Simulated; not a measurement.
# MgCaH2Br2, PBE: a self-consistent calculation at fixed positions

Program: an electronic-structure code (development build), plane waves with its own PAW datasets. The cell is a crystal's, with a point defect. It was generated, and needn't be a real material.

## Input

Lengths are in Å, energies in eV and positions fractional. Keys for the starting density, mixing and convergence are left out.

```yaml
crystal:
  lattice:
    - [3.741171, -0.001265, -0.019553]
    - [-0.001265, 3.77942, 0.023996]
    - [-0.040095, 0.049204, 7.554039]
  atoms:
    - { symbol: Mg, position: [0.008709, 0.513934, 0.124349] }
    - { symbol: Ca, position: [0.555406, 0.977247, 0.879359] }
    - { symbol: H, position: [0.047019, 0.050405, 0.022984] }
    - { symbol: H, position: [0.501371, 0.470135, 0.970351] }
    - { symbol: Br, position: [0.965776, 0.505824, 0.649878] }
    - { symbol: Br, position: [0.455387, 0.972426, 0.290701] }
kpoints:
  mp_grid: { grid: [5, 5, 3], shift: [0.0, 0.5, 0.5] }
magnetization:
  spin_polarized: false
scf:
  occupations: { method: gaussian, width: 0.0129 }
  lower_state_search: "off"
hamiltonian:
  pseudopotentials: { kind: paw }
  xc: pbe
basis:
  ecutwfc: 420
```

## Result

- Free energy: -9343.8635 eV per cell, -1557.3106 eV per atom (its zero depends on the PAW datasets)
- Energy extrapolated to zero smearing: -9343.8635 eV per cell
- Valence electrons: 36
- k-points at the start of the run: 38
- Spin: not polarised

Electrons near each atom are the smooth valence density's integral over a sphere (radii in Å: Mg 1.40, Ca 1.40, H 0.66, Br 1.40). The spheres may overlap, only waves up to 11 Å⁻¹ are summed, and the values aren't ionic charges.

| Atom | Electrons |
|---|---|
| Mg 1 | 8.81 |
| Ca 2 | 8.60 |
| H 3 | 0.71 |
| H 4 | 0.71 |
| Br 5 | 6.09 |
| Br 6 | 6.12 |

Long-wave Fourier components of the smooth valence density, as its integral over the cell times exp(-iG·r), in electrons:

| h k l | d, Å | Re | Im |
|---|---|---|---|
| 0 0 1 | 7.553 | 9.66 | -1.25 |
| 0 1 0 | 3.779 | -1.16 | 2.04 |
| 0 0 2 | 3.777 | -2.56 | -2.89 |
| 1 0 0 | 3.741 | 1.45 | 1.35 |
| 0 1 1 | 3.397 | 0.76 | 3.22 |
| 1 0 -1 | 3.366 | 3.17 | 4.14 |
| 0 1 -1 | 3.362 | 0.03 | -2.41 |
| 1 0 1 | 3.338 | -3.50 | -2.54 |
| 0 1 2 | 2.689 | -1.32 | 13.8 |
| 1 0 -2 | 2.672 | 2.42 | 15.3 |
| 1 -1 0 | 2.659 | -13.9 | 1.31 |
| 1 1 0 | 2.658 | -14.3 | 0.35 |
| 0 1 -2 | 2.654 | -0.75 | -15.0 |
| 1 0 2 | 2.644 | -0.47 | -14.5 |

This state isn't known to be the ground state.
